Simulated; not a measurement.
# TiPd3, a composed functional: a self-consistent calculation at fixed positions

Program: an electronic-structure code (development build), plane waves with its own PAW datasets. The cell matches entry 1522883 of the Crystallography Open Database, at 1.005 times its volume per atom.

## Input

Lengths are in Å, energies in eV and positions fractional. Keys for the starting density, mixing and convergence are left out.

```yaml
crystal:
  lattice:
    - [3.82643953, 0.0, 0.0]
    - [0.0, 3.82643953, 0.0]
    - [0.0, 0.0, 3.82643953]
  atoms:
    - { symbol: Ti, position: [0.0, 0.0, 0.0], spin: 1.0 }
    - { symbol: Pd, position: [0.0, 0.5, 0.5], spin: -1.0 }
    - { symbol: Pd, position: [0.5, 0.0, 0.5], spin: 1.0 }
    - { symbol: Pd, position: [0.5, 0.5, 0.0], spin: -1.0 }
kpoints:
  mp_grid: { grid: [5, 5, 5], shift: [0, 0, 0] }
magnetization:
  spin_polarized: true
scf:
  occupations: { method: fermi_dirac, width: 0.0689 }
hamiltonian:
  pseudopotentials: { kind: paw }
  xc: { exchange: pbe, correlation: pbe, exx: { coeff: 0.443 } }
basis:
  ecutwfc: 420
```

## Result

- Free energy: -23430.7219 eV per cell, -5857.6805 eV per atom (its zero depends on the PAW datasets)
- Energy extrapolated to zero smearing: -23430.7218 eV per cell
- Valence electrons: 66
- k-points at the start of the run: 18
- Spin: collinear
- Total spin moment of the cell: about 0.6 μB

Electrons near each atom are the smooth valence density's integral over a sphere (radii in Å: Ti 1.40, Pd 1.40). The spheres may overlap, only waves up to 11 Å⁻¹ are summed, and the values aren't ionic charges. The spin moments are the program's own, from other spheres that don't overlap.

| Atom | Electrons | Spin moment, μB |
|---|---|---|
| Ti 1 | 10.83 | 0.63 |
| Pd 2 | 17.67 | -0.03 |
| Pd 3 | 17.66 | -0.07 |
| Pd 4 | 17.67 | -0.03 |

Long-wave Fourier components of the smooth valence density, as its integral over the cell times exp(-iG·r), in electrons:

| h k l | d, Å | Re | Im |
|---|---|---|---|
| 0 0 1 | 3.826 | -5.30 | 0.00 |
| 0 1 0 | 3.826 | -5.25 | 0.00 |
| 1 0 0 | 3.826 | -5.29 | 0.00 |
| 0 1 1 | 2.706 | -4.15 | 0.00 |
| 0 1 -1 | 2.706 | -4.15 | 0.00 |
| 1 0 1 | 2.706 | -4.20 | 0.00 |
| 1 0 -1 | 2.706 | -4.20 | 0.00 |
| 1 1 0 | 2.706 | -4.13 | 0.00 |
| 1 -1 0 | 2.706 | -4.18 | 0.00 |
| 1 1 1 | 2.209 | 30.9 | 0.00 |
| 1 1 -1 | 2.209 | 30.9 | 0.00 |
| 1 -1 1 | 2.209 | 30.8 | 0.00 |
| 1 -1 -1 | 2.209 | 30.8 | 0.00 |
| 0 0 2 | 1.913 | 25.1 | 0.00 |

This state isn't known to be the ground state.
